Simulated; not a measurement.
# NCr, PBE: a self-consistent calculation at fixed positions

Program: an electronic-structure code (development build), plane waves with its own PAW datasets. The cell is a known structure type with other elements put in, then strained and with its atoms displaced. It was generated, and needn't be a real material.

## Input

Lengths are in Å, energies in eV and positions fractional. Keys for the starting density, mixing and convergence are left out.

```yaml
crystal:
  lattice:
    - [3.329983, -0.006355, 0.022157]
    - [-0.006355, 3.403355, 0.014533]
    - [0.022157, 0.014533, 3.285936]
  atoms:
    - { symbol: "N", position: [0.998479, 0.002198, 0.001787] }
    - { symbol: Cr, position: [0.491041, 0.504502, 0.464657] }
kpoints:
  mp_grid: { grid: [5, 5, 6], shift: [0.5, 0.5, 0.5] }
magnetization:
  spin_polarized: false
scf:
  occupations: { method: fermi_dirac }
  lower_state_search: "off"
hamiltonian:
  pseudopotentials: { kind: paw }
  xc: pbe
basis:
  ecutwfc: 420
```

## Result

- Free energy: -3755.3241 eV per cell, -1877.6620 eV per atom (its zero depends on the PAW datasets)
- Energy extrapolated to zero smearing: -3755.2106 eV per cell
- Valence electrons: 19
- k-points at the start of the run: 75
- Spin: not polarised

Electrons near each atom are the smooth valence density's integral over a sphere (radii in Å: N 1.02, Cr 1.40). The spheres may overlap, only waves up to 11 Å⁻¹ are summed, and the values aren't ionic charges.

| Atom | Electrons |
|---|---|
| N 1 | 4.23 |
| Cr 2 | 12.43 |

Long-wave Fourier components of the smooth valence density, as its integral over the cell times exp(-iG·r), in electrons:

| h k l | d, Å | Re | Im |
|---|---|---|---|
| 0 1 0 | 3.403 | -6.29 | 0.23 |
| 1 0 0 | 3.330 | -6.21 | -0.52 |
| 0 0 1 | 3.286 | -5.93 | -2.21 |
| 1 -1 0 | 2.385 | 10.3 | 0.72 |
| 1 1 0 | 2.376 | 10.3 | 0.21 |
| 0 1 1 | 2.374 | 10.1 | 1.45 |
| 1 0 1 | 2.355 | 9.89 | 2.13 |
| 0 1 -1 | 2.353 | 9.95 | -1.93 |
| 1 0 -1 | 2.323 | 9.95 | -1.22 |
| 1 1 1 | 1.940 | -4.49 | -1.61 |
| 1 -1 1 | 1.933 | -4.38 | -1.90 |
| 1 -1 -1 | 1.927 | -4.61 | 0.93 |
| 1 1 -1 | 1.911 | -4.53 | 1.22 |
| 0 2 0 | 1.702 | 6.89 | -0.35 |

This state isn't known to be the ground state.
